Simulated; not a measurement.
# AgIr, r2SCAN: a self-consistent calculation at fixed positions

Program: an electronic-structure code (development build), plane waves with its own PAW datasets. The cell is a known structure type with other elements put in, at an estimated volume. It was generated, and needn't be a real material.

## Input

Lengths are in Å, energies in eV and positions fractional. Keys for the starting density, mixing and convergence are left out.

```yaml
crystal:
  lattice:
    - [2.86663, 0.0, 0.0]
    - [0.0, 2.86663, 0.0]
    - [0.0, 0.0, 4.027309]
  atoms:
    - { symbol: Ag, position: [0.0, 0.0, 0.0] }
    - { symbol: Ir, position: [0.5, 0.5, 0.5] }
kpoints:
  mp_grid: { grid: [6, 6, 5], shift: [0.5, 0.5, 0.0] }
magnetization:
  spin_polarized: false
scf:
  occupations: { method: fermi_dirac }
  lower_state_search: "off"
hamiltonian:
  pseudopotentials: { kind: paw }
  xc: r2scan
basis:
  ecutwfc: 500
```

## Result

- Free energy: -19551.3457 eV per cell, -9775.6729 eV per atom (its zero depends on the PAW datasets)
- Energy extrapolated to zero smearing: -19551.2884 eV per cell
- Valence electrons: 36
- k-points at the start of the run: 18
- Spin: not polarised

Electrons near each atom are the smooth valence density's integral over a sphere (radii in Å: Ag 1.40, Ir 1.40). The spheres may overlap, only waves up to 11 Å⁻¹ are summed, and the values aren't ionic charges.

| Atom | Electrons |
|---|---|
| Ag 1 | 18.21 |
| Ir 2 | 15.78 |

Long-wave Fourier components of the smooth valence density, as its integral over the cell times exp(-iG·r), in electrons:

| h k l | d, Å | Re | Im |
|---|---|---|---|
| 0 0 1 | 4.027 | 2.48 | 0.00 |
| 0 1 0 | 2.867 | 2.70 | 0.00 |
| 1 0 0 | 2.867 | 2.70 | 0.00 |
| 0 1 1 | 2.335 | 17.4 | 0.00 |
| 0 1 -1 | 2.335 | 17.4 | 0.00 |
| 1 0 1 | 2.335 | 17.4 | 0.00 |
| 1 0 -1 | 2.335 | 17.4 | 0.00 |
| 1 1 0 | 2.027 | 14.4 | 0.00 |
| 1 -1 0 | 2.027 | 14.4 | 0.00 |
| 0 0 2 | 2.014 | 14.1 | 0.00 |
| 1 1 1 | 1.811 | 2.50 | 0.00 |
| 1 1 -1 | 1.811 | 2.50 | 0.00 |
| 1 -1 1 | 1.811 | 2.50 | 0.00 |
| 1 -1 -1 | 1.811 | 2.50 | 0.00 |

This state isn't known to be the ground state.
